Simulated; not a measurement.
# Sc2P2I8, r2SCAN: a self-consistent calculation at fixed positions

Program: an electronic-structure code (development build), plane waves with its own PAW datasets. The cell is a known structure type with other elements put in, at an estimated volume. It was generated, and needn't be a real material.

## Input

Lengths are in Å, energies in eV and positions fractional. Keys for the starting density, mixing and convergence are left out.

```yaml
crystal:
  lattice:
    - [-4.751273, 4.751273, 4.18537]
    - [4.751273, -4.751273, 4.18537]
    - [4.751273, 4.751273, -4.18537]
  atoms:
    - { symbol: Sc, position: [0.875, 0.125, 0.75] }
    - { symbol: Sc, position: [0.125, 0.875, 0.25] }
    - { symbol: P, position: [0.625, 0.375, 0.25] }
    - { symbol: P, position: [0.375, 0.625, 0.75] }
    - { symbol: I, position: [0.6376, 0.2071, 0.4305] }
    - { symbol: I, position: [0.2071, 0.2766, 0.5695] }
    - { symbol: I, position: [0.2766, 0.2071, 0.0695] }
    - { symbol: I, position: [0.2071, 0.6376, 0.9305] }
    - { symbol: I, position: [0.3624, 0.7929, 0.5695] }
    - { symbol: I, position: [0.7929, 0.3624, 0.0695] }
    - { symbol: I, position: [0.7234, 0.7929, 0.9305] }
    - { symbol: I, position: [0.7929, 0.7234, 0.4305] }
kpoints:
  mp_grid: { grid: [3, 3, 3], shift: [0.0, 0.0, 0.0] }
magnetization:
  spin_polarized: false
scf:
  occupations: { method: fermi_dirac }
  lower_state_search: "off"
hamiltonian:
  pseudopotentials: { kind: paw }
  xc: r2scan
basis:
  ecutwfc: 500
```

## Result

- Free energy: -66015.4302 eV per cell, -5501.2859 eV per atom (its zero depends on the PAW datasets)
- Energy extrapolated to zero smearing: -66015.2491 eV per cell
- Valence electrons: 168
- k-points at the start of the run: 6
- Spin: not polarised

Electrons near each atom are the smooth valence density's integral over a sphere (radii in Å: Sc 1.40, P 1.39, I 1.40). The spheres may overlap, only waves up to 11 Å⁻¹ are summed, and the values aren't ionic charges.

| Atom | Electrons |
|---|---|
| Sc 1 | 9.35 |
| Sc 2 | 9.35 |
| P 3 | 5.81 |
| P 4 | 5.81 |
| I 5 | 15.31 |
| I 6 | 15.31 |
| I 7 | 15.31 |
| I 8 | 15.31 |
| I 9 | 15.31 |
| I 10 | 15.31 |
| I 11 | 15.31 |
| I 12 | 15.31 |

Long-wave Fourier components of the smooth valence density, as its integral over the cell times exp(-iG·r), in electrons:

| h k l | d, Å | Re | Im |
|---|---|---|---|
| 0 1 0 | 6.281 | -0.72 | 0.00 |
| 0 1 -1 | 6.281 | 0.72 | 0.00 |
| 1 0 0 | 6.281 | -0.72 | 0.00 |
| 1 0 -1 | 6.281 | -0.72 | 0.00 |
| 1 -1 1 | 4.751 | -42.3 | 0.00 |
| 1 -1 -1 | 4.751 | 42.3 | 0.00 |
| 0 1 1 | 3.789 | -20.9 | 0.00 |
| 0 1 -2 | 3.789 | 20.9 | 0.00 |
| 1 0 1 | 3.789 | 20.9 | 0.00 |
| 1 0 -2 | 3.789 | 20.9 | 0.00 |
| 1 -2 0 | 3.789 | 20.9 | 0.00 |
| 1 -2 1 | 3.789 | 20.9 | 0.00 |
| 2 -1 0 | 3.789 | 20.9 | 0.00 |
| 2 -1 -1 | 3.789 | -20.9 | 0.00 |

This state isn't known to be the ground state.
